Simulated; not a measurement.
# Cl6Ru2, PBE: a self-consistent calculation at fixed positions

Program: an electronic-structure code (development build), plane waves with its own PAW datasets. The cell matches entry 1539543 of the Crystallography Open Database, at 0.998 times its volume per atom.

## Input

Lengths are in Å, energies in eV and positions fractional. Keys for the starting density, mixing and convergence are left out.

```yaml
crystal:
  lattice:
    - [6.121265, 0.0, 0.0]
    - [-3.060633, 5.301176, 0.0]
    - [0.0, 0.0, 5.649553]
  atoms:
    - { symbol: Cl, position: [0.31, 0.0, 0.25] }
    - { symbol: Cl, position: [0.31, 0.31, 0.75] }
    - { symbol: Cl, position: [0.0, 0.31, 0.25] }
    - { symbol: Cl, position: [0.69, 0.0, 0.75] }
    - { symbol: Cl, position: [0.69, 0.69, 0.25] }
    - { symbol: Cl, position: [0.0, 0.69, 0.75] }
    - { symbol: Ru, position: [0.0, 0.0, 0.0] }
    - { symbol: Ru, position: [0.0, 0.0, 0.5] }
kpoints:
  mp_grid: { grid: [4, 4, 3], shift: [0.0, 0.0, 0.0] }
magnetization:
  spin_polarized: false
scf:
  occupations: { method: fermi_dirac }
  lower_state_search: "off"
hamiltonian:
  pseudopotentials: { kind: paw }
  xc: pbe
basis:
  ecutwfc: 420
```

## Result

- Free energy: -18238.7144 eV per cell, -2279.8393 eV per atom (its zero depends on the PAW datasets)
- Energy extrapolated to zero smearing: -18238.6011 eV per cell
- Valence electrons: 74
- k-points at the start of the run: 8
- Spin: not polarised

Electrons near each atom are the smooth valence density's integral over a sphere (radii in Å: Cl 1.28, Ru 1.40). The spheres may overlap, only waves up to 11 Å⁻¹ are summed, and the values aren't ionic charges.

| Atom | Electrons |
|---|---|
| Cl 1 | 6.25 |
| Cl 2 | 6.25 |
| Cl 3 | 6.25 |
| Cl 4 | 6.25 |
| Cl 5 | 6.25 |
| Cl 6 | 6.25 |
| Ru 7 | 15.28 |
| Ru 8 | 15.28 |

Long-wave Fourier components of the smooth valence density, as the integral over the cell of the density times exp(-iG·r), in electrons:

| h k l | d, Å | Re | Im |
|---|---|---|---|
| 1 0 0 | 5.301 | 29.5 | 0.00 |
| 0 1 0 | 5.301 | 29.5 | 0.00 |
| 1 -1 0 | 5.301 | 29.5 | 0.00 |
| 1 1 0 | 3.061 | 9.14 | 0.00 |
| 2 -1 0 | 3.061 | 9.14 | 0.00 |
| 1 -2 0 | 3.061 | 9.14 | 0.00 |
| 0 0 2 | 2.825 | -1.03 | 0.00 |
| 1 1 1 | 2.691 | -14.7 | 0.00 |
| 1 1 -1 | 2.691 | 14.7 | 0.00 |
| 2 -1 1 | 2.691 | 14.7 | 0.00 |
| 2 -1 -1 | 2.691 | -14.7 | 0.00 |
| 1 -2 1 | 2.691 | -14.7 | 0.00 |
| 1 -2 -1 | 2.691 | 14.7 | 0.00 |
| 2 0 0 | 2.651 | 13.9 | 0.00 |

This state isn't known to be the ground state.
